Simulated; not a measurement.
# Te2Li4, PBEsol: a self-consistent calculation at fixed positions

Program: an electronic-structure code (development build), plane waves with its own PAW datasets. The cell is strained, with displaced atoms. It was generated, and needn't be a real material.

## Input

Lengths are in Å, energies in eV and positions fractional. Keys for the starting density, mixing and convergence are left out.

```yaml
crystal:
  lattice:
    - [-3.186279, 6.354532, 3.218747]
    - [3.248309, 0.063118, 3.154542]
    - [3.288777, 3.21719, 0.02265]
  atoms:
    - { symbol: Te, position: [0.990612, 0.954311, 0.01699] }
    - { symbol: Te, position: [0.470094, 0.46896, 0.027402] }
    - { symbol: Li, position: [0.108376, 0.323335, 0.255016] }
    - { symbol: Li, position: [0.609099, 0.924271, 0.218165] }
    - { symbol: Li, position: [0.377077, 0.11829, 0.718529] }
    - { symbol: Li, position: [0.897695, 0.619945, 0.740696] }
kpoints:
  mp_grid: { grid: [3, 5, 5], shift: [0.0, 0.5, 0.5] }
magnetization:
  spin_polarized: false
scf:
  occupations: { method: fermi_dirac }
  lower_state_search: "off"
hamiltonian:
  pseudopotentials: { kind: paw }
  xc: pbesol
basis:
  ecutwfc: 420
```

## Result

- Free energy: -14620.8761 eV per cell, -2436.8127 eV per atom (its zero depends on the PAW datasets)
- Energy extrapolated to zero smearing: -14620.8761 eV per cell
- Valence electrons: 44
- k-points at the start of the run: 38
- Spin: not polarised

Electrons near each atom are the smooth valence density's integral over a sphere (radii in Å: Te 1.40, Li 1.40). The spheres may overlap, only waves up to 11 Å⁻¹ are summed, and the values aren't ionic charges.

| Atom | Electrons |
|---|---|
| Te 1 | 14.28 |
| Te 2 | 14.28 |
| Li 3 | 2.76 |
| Li 4 | 2.70 |
| Li 5 | 2.77 |
| Li 6 | 2.70 |

Long-wave Fourier components of the smooth valence density, as the integral over the cell of the density times exp(-iG·r), in electrons:

| h k l | d, Å | Re | Im |
|---|---|---|---|
| 1 0 0 | 7.379 | 0.44 | -2.13 |
| 0 1 1 | 3.931 | -0.98 | 1.36 |
| 1 0 1 | 3.847 | -0.03 | -0.04 |
| 0 1 0 | 3.793 | 0.67 | 0.08 |
| 1 1 1 | 3.737 | 21.4 | 4.90 |
| 0 0 1 | 3.700 | 21.8 | -3.12 |
| 2 0 0 | 3.690 | 22.8 | 5.40 |
| 1 -1 0 | 3.639 | 20.9 | -2.77 |
| 1 -1 -1 | 3.252 | 12.6 | 1.33 |
| 2 0 1 | 3.180 | 12.3 | 1.14 |
| 1 1 0 | 3.159 | 11.1 | 6.82 |
| 1 0 -1 | 2.946 | 0.18 | -1.43 |
| 2 1 1 | 2.946 | -0.89 | -1.06 |
| 2 -1 0 | 2.908 | 0.61 | -4.02 |

This state isn't known to be the ground state.
